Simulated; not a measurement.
# Mo6S8Eu, r2SCAN: a self-consistent calculation at fixed positions

Program: an electronic-structure code (development build), plane waves with its own PAW datasets. The cell is strained, with displaced atoms. It was generated, and needn't be a real material.

## Input

Lengths are in Å, energies in eV and positions fractional. Keys for the starting density, mixing and convergence are left out.

```yaml
crystal:
  lattice:
    - [6.465514, -0.031927, 0.048037]
    - [0.052233, 6.543784, 0.055337]
    - [0.25794, 0.135376, 6.585283]
  atoms:
    - { symbol: Mo, position: [0.584607, 0.227875, 0.432451] }
    - { symbol: Mo, position: [0.4192, 0.782291, 0.589266] }
    - { symbol: S, position: [0.728255, 0.361409, 0.134741] }
    - { symbol: S, position: [0.258782, 0.628164, 0.869671] }
    - { symbol: S, position: [0.117631, 0.760459, 0.358862] }
    - { symbol: S, position: [0.879908, 0.256796, 0.633213] }
    - { symbol: S, position: [0.372327, 0.108712, 0.745325] }
    - { symbol: S, position: [0.635454, 0.882216, 0.270887] }
    - { symbol: S, position: [0.24167, 0.238848, 0.248037] }
    - { symbol: S, position: [0.754434, 0.77153, 0.746922] }
    - { symbol: Mo, position: [0.41266, 0.561411, 0.230797] }
    - { symbol: Mo, position: [0.593676, 0.438471, 0.766025] }
    - { symbol: Eu, position: [0.016247, 0.002842, 0.010338] }
    - { symbol: Mo, position: [0.234582, 0.408354, 0.563071] }
    - { symbol: Mo, position: [0.77861, 0.57628, 0.432038] }
kpoints:
  mp_grid: { grid: [3, 3, 3], shift: [0.5, 0.0, 0.5] }
magnetization:
  spin_polarized: false
scf:
  occupations: { method: fermi_dirac, width: 0.028 }
  lower_state_search: standard
hamiltonian:
  pseudopotentials: { kind: paw }
  xc: r2scan
basis:
  ecutwfc: 500
```

## Result

- Free energy: -45839.6851 eV per cell, -3055.9790 eV per atom (its zero depends on the PAW datasets)
- Energy extrapolated to zero smearing: -45839.6737 eV per cell
- Valence electrons: 149
- k-points at the start of the run: 14
- Spin: not polarised

Electrons near each atom are the smooth valence density's integral over a sphere (radii in Å: Mo 1.40, S 1.32, Eu 1.40). The spheres may overlap, only waves up to 11 Å⁻¹ are summed, and the values aren't ionic charges.

| Atom | Electrons |
|---|---|
| Mo 1 | 13.08 |
| Mo 2 | 12.96 |
| S 3 | 5.63 |
| S 4 | 5.59 |
| S 5 | 5.52 |
| S 6 | 5.65 |
| S 7 | 5.58 |
| S 8 | 5.53 |
| S 9 | 5.59 |
| S 10 | 5.53 |
| Mo 11 | 12.87 |
| Mo 12 | 12.94 |
| Eu 13 | 14.62 |
| Mo 14 | 12.93 |
| Mo 15 | 12.94 |

Long-wave Fourier components of the smooth valence density, as the integral over the cell of the density times exp(-iG·r), in electrons:

| h k l | d, Å | Re | Im |
|---|---|---|---|
| 0 0 1 | 6.582 | -27.2 | -0.04 |
| 0 1 0 | 6.541 | -22.8 | -1.44 |
| 1 0 0 | 6.459 | -23.7 | -0.76 |
| 1 0 1 | 4.721 | 21.9 | -4.79 |
| 0 1 1 | 4.709 | 21.2 | 1.35 |
| 1 1 0 | 4.600 | 23.5 | -1.98 |
| 1 -1 0 | 4.592 | 16.5 | -2.37 |
| 0 1 -1 | 4.573 | 18.8 | 1.07 |
| 1 0 -1 | 4.507 | 18.6 | -0.05 |
| 1 1 1 | 3.869 | 25.8 | -2.43 |
| 1 -1 1 | 3.788 | 16.2 | -1.81 |
| 1 -1 -1 | 3.744 | 15.7 | 2.02 |
| 1 1 -1 | 3.679 | 12.5 | -0.03 |
| 0 0 2 | 3.291 | 0.99 | -2.27 |

This state isn't known to be the ground state. Spin polarisation was switched off, and a magnetic state may lie much lower.
